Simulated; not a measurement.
# Cr2N2, a composed functional: a self-consistent calculation at fixed positions

Program: an electronic-structure code (development build), plane waves with its own PAW datasets. The cell is a known structure type with other elements put in, at an estimated volume. It was generated, and needn't be a real material.

## Input

Lengths are in Å, energies in eV and positions fractional. Keys for the starting density, mixing and convergence are left out.

```yaml
crystal:
  lattice:
    - [2.98513, 0.0, 0.0]
    - [-1.492565, 2.585201, 0.0]
    - [0.0, 0.0, 4.7764]
  atoms:
    - { symbol: Cr, position: [0.3333, 0.6667, 0.0], spin: 3.0 }
    - { symbol: Cr, position: [0.6666, 0.3333, 0.5], spin: -3.0 }
    - { symbol: "N", position: [0.3333, 0.6667, 0.38] }
    - { symbol: "N", position: [0.6666, 0.3333, 0.88] }
kpoints:
  mp_grid: { grid: [7, 7, 4], shift: [0, 0, 0] }
magnetization:
  spin_polarized: true
scf:
  occupations: { method: methfessel_paxton, width: 0.1176 }
hamiltonian:
  pseudopotentials: { kind: paw }
  xc:
    exchange: pbe
    correlation: pbe
    exx: { coeff: 0.226, omega: 0.131 }
basis:
  ecutwfc: 420
```

## Result

- Free energy: -7521.4332 eV per cell, -1880.3583 eV per atom (its zero depends on the PAW datasets)
- Energy extrapolated to zero smearing: -7521.4337 eV per cell
- Valence electrons: 38
- k-points at the start of the run: 60
- Spin: collinear
- Total spin moment of the cell: about 0.0 μB

Electrons near each atom are the smooth valence density's integral over a sphere (radii in Å: Cr 1.40, N 1.02). The spheres may overlap, only waves up to 11 Å⁻¹ are summed, and the values aren't ionic charges. The spin moments are the program's own, from other spheres that don't overlap.

| Atom | Electrons | Spin moment, μB |
|---|---|---|
| Cr 1 | 15.12 | 1.69 |
| Cr 2 | 15.12 | -1.69 |
| N 3 | 5.38 | 0.07 |
| N 4 | 5.38 | -0.07 |

Long-wave Fourier components of the smooth valence density, as the integral over the cell of the density times exp(-iG·r), in electrons:

| h k l | d, Å | Re | Im |
|---|---|---|---|
| 0 1 0 | 2.585 | -11.4 | 0.00 |
| 1 0 0 | 2.585 | -11.5 | 0.00 |
| 1 -1 0 | 2.585 | -11.5 | 0.00 |
| 0 0 2 | 2.388 | 16.1 | 5.55 |
| 0 1 1 | 2.273 | 3.10 | 9.78 |
| 0 1 -1 | 2.273 | -3.10 | 9.78 |
| 1 0 1 | 2.273 | -3.10 | -9.78 |
| 1 0 -1 | 2.273 | 3.11 | -9.77 |
| 1 -1 1 | 2.273 | 3.10 | 9.78 |
| 1 -1 -1 | 2.273 | -3.11 | 9.77 |
| 0 1 2 | 1.754 | -5.79 | -1.59 |
| 0 1 -2 | 1.754 | -5.79 | 1.59 |
| 1 0 2 | 1.754 | -5.79 | -1.60 |
| 1 0 -2 | 1.754 | -5.79 | 1.59 |

This state isn't known to be the ground state. A hybrid can settle in a wrong state on a partly filled d or f shell, so these values are doubtful.
